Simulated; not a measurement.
# Mn2Cl4, LDA +U: a self-consistent calculation at fixed positions

Program: an electronic-structure code (development build), plane waves with its own PAW datasets. The cell is a known structure type with other elements put in, then strained and with its atoms displaced. It was generated, and needn't be a real material.

## Input

Lengths are in Å, energies in eV and positions fractional. Keys for the starting density, mixing and convergence are left out.

```yaml
crystal:
  lattice:
    - [6.209398, -0.020814, 0.003203]
    - [-0.021756, 6.489123, 0.00048]
    - [0.002111, 0.000303, 4.101985]
  atoms:
    - { symbol: Mn, position: [0.001973, 0.999476, 0.001773], spin: 4.5, spin_axis: [0.00051, 7.0e-05, 1.0] }
    - { symbol: Mn, position: [0.493687, 0.503314, 0.498471], spin: -4.5, spin_axis: [0.00051, 7.0e-05, 1.0] }
    - { symbol: Cl, position: [0.263801, 0.340498, 0.001569] }
    - { symbol: Cl, position: [0.735703, 0.649255, 0.009375] }
    - { symbol: Cl, position: [0.763742, 0.156042, 0.498256] }
    - { symbol: Cl, position: [0.230423, 0.838292, 0.485761] }
kpoints:
  mp_grid: { grid: [3, 3, 5], shift: [0.0, 0.0, 0.5] }
magnetization:
  noncollinear: true
  spin_orbit: false
scf:
  occupations: { method: fermi_dirac }
hamiltonian:
  pseudopotentials: { kind: paw }
  xc: lda
  hubbard:
    projectors: all-electron-ortho-atomic
    sites: [{ species: Mn, l: d, u_eff: 4.14 }]
basis:
  ecutwfc: 420
```

## Result

- Free energy: -11860.9940 eV per cell, -1976.8323 eV per atom (its zero depends on the PAW datasets)
- Energy extrapolated to zero smearing: -11860.9940 eV per cell
- Valence electrons: 58
- k-points at the start of the run: 45
- Spin: spinor wavefunctions
- Total spin moment of the cell: about (0.0, 0.0, 0.0) μB

Electrons near each atom are the smooth valence density's integral over a sphere (radii in Å: Mn 1.40, Cl 1.28). The spheres may overlap, only waves up to 11 Å⁻¹ are summed, and the values aren't ionic charges. The spin moments are the program's own, under a smooth weight round each atom that overlaps its neighbours', so an atom can show some of a neighbour's spin and they needn't add up to the total.

| Atom | Electrons | Spin moment (x, y, z), μB |
|---|---|---|
| Mn 1 | 13.51 | 0.00, 0.00, 4.33 |
| Mn 2 | 13.52 | 0.00, 0.00, -4.33 |
| Cl 3 | 6.14 | 0.00, 0.00, -0.02 |
| Cl 4 | 6.14 | 0.00, 0.00, -0.02 |
| Cl 5 | 6.13 | 0.00, 0.00, 0.02 |
| Cl 6 | 6.14 | 0.00, 0.00, 0.02 |

Eigenvalues of the Hubbard occupation matrices (spin and orbital together):

- Mn 1 3d: 0.01 0.02 0.02 0.06 0.07 1.00 1.00 1.00 1.00 1.00
- Mn 2 3d: 0.01 0.02 0.02 0.06 0.07 1.00 1.00 1.00 1.00 1.00

Long-wave Fourier components of the smooth valence density, as the integral over the cell of the density times exp(-iG·r), in electrons:

| h k l | d, Å | Re | Im |
|---|---|---|---|
| 0 1 0 | 6.489 | -0.28 | 0.21 |
| 1 0 0 | 6.209 | 0.20 | -0.65 |
| 1 -1 0 | 4.501 | 25.2 | 0.27 |
| 1 1 0 | 4.471 | 25.4 | 0.18 |
| 0 0 1 | 4.102 | 0.01 | -1.09 |
| 0 1 1 | 3.467 | 13.2 | -0.49 |
| 0 1 -1 | 3.467 | 12.2 | -0.35 |
| 1 0 1 | 3.424 | 20.1 | 0.21 |
| 1 0 -1 | 3.421 | 20.3 | 0.30 |
| 0 2 0 | 3.244 | 15.4 | -0.67 |
| 2 0 0 | 3.105 | 6.53 | 0.28 |
| 1 -1 1 | 3.033 | 11.5 | -1.13 |
| 1 -1 -1 | 3.031 | 12.0 | -0.83 |
| 1 1 1 | 3.024 | -12.0 | -1.06 |

This state isn't known to be the ground state.
